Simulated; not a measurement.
# Pt2Si2Lu, a composed functional: a self-consistent calculation at fixed positions

Program: an electronic-structure code (development build), plane waves with its own PAW datasets. The cell is a crystal's, with a point defect. It was generated, and needn't be a real material.

## Input

Lengths are in Å, energies in eV and positions fractional. Keys for the starting density, mixing and convergence are left out.

```yaml
crystal:
  lattice:
    - [0.032625, 3.964149, -0.043618]
    - [4.074106, 0.032625, 0.022558]
    - [2.025992, 2.051315, -4.968558]
  atoms:
    - { symbol: Pt, position: [0.330171, 0.361645, 0.260814] }
    - { symbol: Si, position: [0.612562, 0.660659, 0.726789] }
    - { symbol: Lu, position: [0.040134, 0.026424, 0.000856] }
    - { symbol: Si, position: [0.706621, 0.243972, 0.529265] }
    - { symbol: Pt, position: [0.214298, 0.744902, 0.512327] }
kpoints:
  mp_grid: { grid: [5, 5, 4], shift: [0.0, 0.5, 0.5] }
magnetization:
  spin_polarized: false
scf:
  occupations: { method: fermi_dirac }
  lower_state_search: "off"
hamiltonian:
  pseudopotentials: { kind: paw }
  xc:
    exchange: { pbe: { weight: 1.0, kappa: 0.975, mu: 0.2468 } }
    correlation: { pbe: { weight: 1.0, beta: 0.0616 } }
basis:
  ecutwfc: 420
```

## Result

- Free energy: -41211.7725 eV per cell, -8242.3545 eV per atom (its zero depends on the PAW datasets)
- Energy extrapolated to zero smearing: -41211.7316 eV per cell
- Valence electrons: 69
- k-points at the start of the run: 50
- Spin: not polarised

Electrons near each atom are the smooth valence density's integral over a sphere (radii in Å: Pt 1.40, Si 1.40, Lu 1.40). The spheres may overlap, only waves up to 11 Å⁻¹ are summed, and the values aren't ionic charges.

| Atom | Electrons |
|---|---|
| Pt 1 | 17.57 |
| Si 2 | 4.34 |
| Lu 3 | 22.88 |
| Si 4 | 4.05 |
| Pt 5 | 17.72 |

Long-wave Fourier components of the smooth valence density, as its integral over the cell times exp(-iG·r), in electrons:

| h k l | d, Å | Re | Im |
|---|---|---|---|
| 0 0 1 | 4.957 | 2.69 | -10.8 |
| 0 1 0 | 3.783 | 9.36 | -0.41 |
| 0 1 1 | 3.753 | 7.96 | -6.62 |
| 1 0 1 | 3.708 | 5.03 | 11.4 |
| 1 0 0 | 3.653 | 13.3 | -25.5 |
| 1 1 1 | 2.864 | 14.8 | -5.84 |
| 1 -1 0 | 2.817 | 16.3 | -1.33 |
| 0 1 -1 | 2.581 | 24.3 | -16.3 |
| 1 0 2 | 2.566 | 21.7 | -5.41 |
| 0 1 2 | 2.552 | 23.4 | 11.5 |
| 1 0 -1 | 2.511 | 20.9 | 0.89 |
| 1 1 2 | 2.488 | 25.1 | -13.5 |
| 0 0 2 | 2.478 | 15.0 | -0.84 |
| 1 -1 1 | 2.474 | 25.2 | -8.64 |

This state isn't known to be the ground state.
